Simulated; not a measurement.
# F6FeGe, r2SCAN: a self-consistent calculation at fixed positions

Program: an electronic-structure code (development build), plane waves with its own PAW datasets. The cell is a known structure type with other elements put in, then strained and with its atoms displaced. It was generated, and needn't be a real material.

## Input

Lengths are in Å, energies in eV and positions fractional. Keys for the starting density, mixing and convergence are left out.

```yaml
crystal:
  lattice:
    - [4.936304, 0.120439, 0.220651]
    - [-2.363848, 4.464025, -0.163059]
    - [-2.237115, 1.393699, 4.393118]
  atoms:
    - { symbol: F, position: [0.472538, 0.923069, 0.262323] }
    - { symbol: F, position: [0.022081, 0.237566, 0.263943] }
    - { symbol: F, position: [0.806028, 0.553293, 0.271862] }
    - { symbol: F, position: [0.602327, 0.047257, 0.776968] }
    - { symbol: F, position: [0.005322, 0.796465, 0.774431] }
    - { symbol: F, position: [0.174889, 0.39904, 0.747873] }
    - { symbol: Fe, position: [0.473547, 0.489008, 0.465801] }
    - { symbol: Ge, position: [0.021251, 0.980741, 0.984567] }
kpoints:
  mp_grid: { grid: [4, 4, 4], shift: [0.5, 0.5, 0.5] }
magnetization:
  spin_polarized: false
scf:
  occupations: { method: fermi_dirac }
  lower_state_search: "off"
hamiltonian:
  pseudopotentials: { kind: paw }
  xc: r2scan
basis:
  ecutwfc: 500
```

## Result

- Free energy: -13643.8251 eV per cell, -1705.4781 eV per atom (its zero depends on the PAW datasets)
- Energy extrapolated to zero smearing: -13643.8159 eV per cell
- Valence electrons: 72
- k-points at the start of the run: 32
- Spin: not polarised

Electrons near each atom are the smooth valence density's integral over a sphere (radii in Å: F 0.96, Fe 1.40, Ge 1.40). The spheres may overlap, only waves up to 11 Å⁻¹ are summed, and the values aren't ionic charges.

| Atom | Electrons |
|---|---|
| F 1 | 6.65 |
| F 2 | 6.62 |
| F 3 | 6.66 |
| F 4 | 6.67 |
| F 5 | 6.81 |
| F 6 | 6.68 |
| Fe 7 | 15.03 |
| Ge 8 | 13.63 |

Long-wave Fourier components of the smooth valence density, as its integral over the cell times exp(-iG·r), in electrons:

| h k l | d, Å | Re | Im |
|---|---|---|---|
| 0 0 1 | 4.507 | -1.81 | -1.87 |
| 0 1 0 | 4.321 | 0.72 | -0.45 |
| 1 0 0 | 4.279 | 4.17 | -1.72 |
| 1 -1 -1 | 3.941 | -2.56 | -4.01 |
| 1 -1 0 | 3.741 | 14.7 | 2.57 |
| 0 1 1 | 3.711 | 21.9 | 8.82 |
| 1 0 -1 | 3.587 | 16.2 | -4.67 |
| 1 0 1 | 2.774 | 23.7 | 5.39 |
| 0 1 -1 | 2.742 | 22.2 | -2.89 |
| 1 1 0 | 2.627 | 5.62 | 1.43 |
| 1 -1 -2 | 2.534 | 22.0 | -8.72 |
| 1 -2 -1 | 2.515 | 1.83 | -4.29 |
| 2 -1 -1 | 2.459 | 7.60 | -2.30 |
| 1 -1 1 | 2.377 | -1.88 | -3.60 |

This state isn't known to be the ground state.
